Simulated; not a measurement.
# Cs2LiAlF6, r2SCAN: a self-consistent calculation at fixed positions

Program: an electronic-structure code (development build), plane waves with its own PAW datasets. The cell is a known structure type with other elements put in, at an estimated volume. It was generated, and needn't be a real material.

## Input

Lengths are in Å, energies in eV and positions fractional. Keys for the starting density, mixing and convergence are left out.

```yaml
crystal:
  lattice:
    - [0.0, 4.14269, 4.14269]
    - [4.14269, 0.0, 4.14269]
    - [4.14269, 4.14269, 0.0]
  atoms:
    - { symbol: Cs, position: [0.25, 0.25, 0.25] }
    - { symbol: Cs, position: [0.75, 0.75, 0.75] }
    - { symbol: Li, position: [0.5, 0.5, 0.5] }
    - { symbol: Al, position: [0.0, 0.0, 0.0] }
    - { symbol: F, position: [0.7689, 0.2311, 0.2311] }
    - { symbol: F, position: [0.2311, 0.7689, 0.2311] }
    - { symbol: F, position: [0.2311, 0.7689, 0.7689] }
    - { symbol: F, position: [0.7689, 0.2311, 0.7689] }
    - { symbol: F, position: [0.2311, 0.2311, 0.7689] }
    - { symbol: F, position: [0.7689, 0.7689, 0.2311] }
kpoints:
  mp_grid: { grid: [4, 4, 4], shift: [0.0, 0.0, 0.0] }
magnetization:
  spin_polarized: false
scf:
  occupations: { method: fermi_dirac }
  lower_state_search: "off"
hamiltonian:
  pseudopotentials: { kind: paw }
  xc: r2scan
basis:
  ecutwfc: 500
```

## Result

- Free energy: -16991.9418 eV per cell, -1699.1942 eV per atom (its zero depends on the PAW datasets)
- Energy extrapolated to zero smearing: -16991.9418 eV per cell
- Valence electrons: 66
- k-points at the start of the run: 8
- Spin: not polarised

Electrons near each atom are the smooth valence density's integral over a sphere (radii in Å: Cs 1.40, Li 1.40, Al 1.40, F 0.96). The spheres may overlap, only waves up to 11 Å⁻¹ are summed, and the values aren't ionic charges.

| Atom | Electrons |
|---|---|
| Cs 1 | 6.76 |
| Cs 2 | 6.76 |
| Li 3 | 2.59 |
| Al 4 | 3.26 |
| F 5 | 6.77 |
| F 6 | 6.77 |
| F 7 | 6.77 |
| F 8 | 6.77 |
| F 9 | 6.77 |
| F 10 | 6.77 |

Long-wave Fourier components of the smooth valence density, as the integral over the cell of the density times exp(-iG·r), in electrons:

| h k l | d, Å | Re | Im |
|---|---|---|---|
| 0 0 1 | 4.784 | 3.67 | 0.00 |
| 0 1 0 | 4.784 | 3.67 | 0.00 |
| 1 0 0 | 4.784 | 3.67 | 0.00 |
| 1 1 1 | 4.784 | 3.67 | 0.00 |
| 0 1 1 | 4.143 | 6.07 | 0.00 |
| 1 0 1 | 4.143 | 6.07 | 0.00 |
| 1 1 0 | 4.143 | 6.07 | 0.00 |
| 0 1 -1 | 2.929 | -2.55 | 0.00 |
| 1 0 -1 | 2.929 | -2.55 | 0.00 |
| 1 1 2 | 2.929 | -2.55 | 0.00 |
| 1 2 1 | 2.929 | -2.55 | 0.00 |
| 1 -1 0 | 2.929 | -2.55 | 0.00 |
| 2 1 1 | 2.929 | -2.55 | 0.00 |
| 0 1 2 | 2.498 | -2.68 | 0.00 |

This state isn't known to be the ground state.
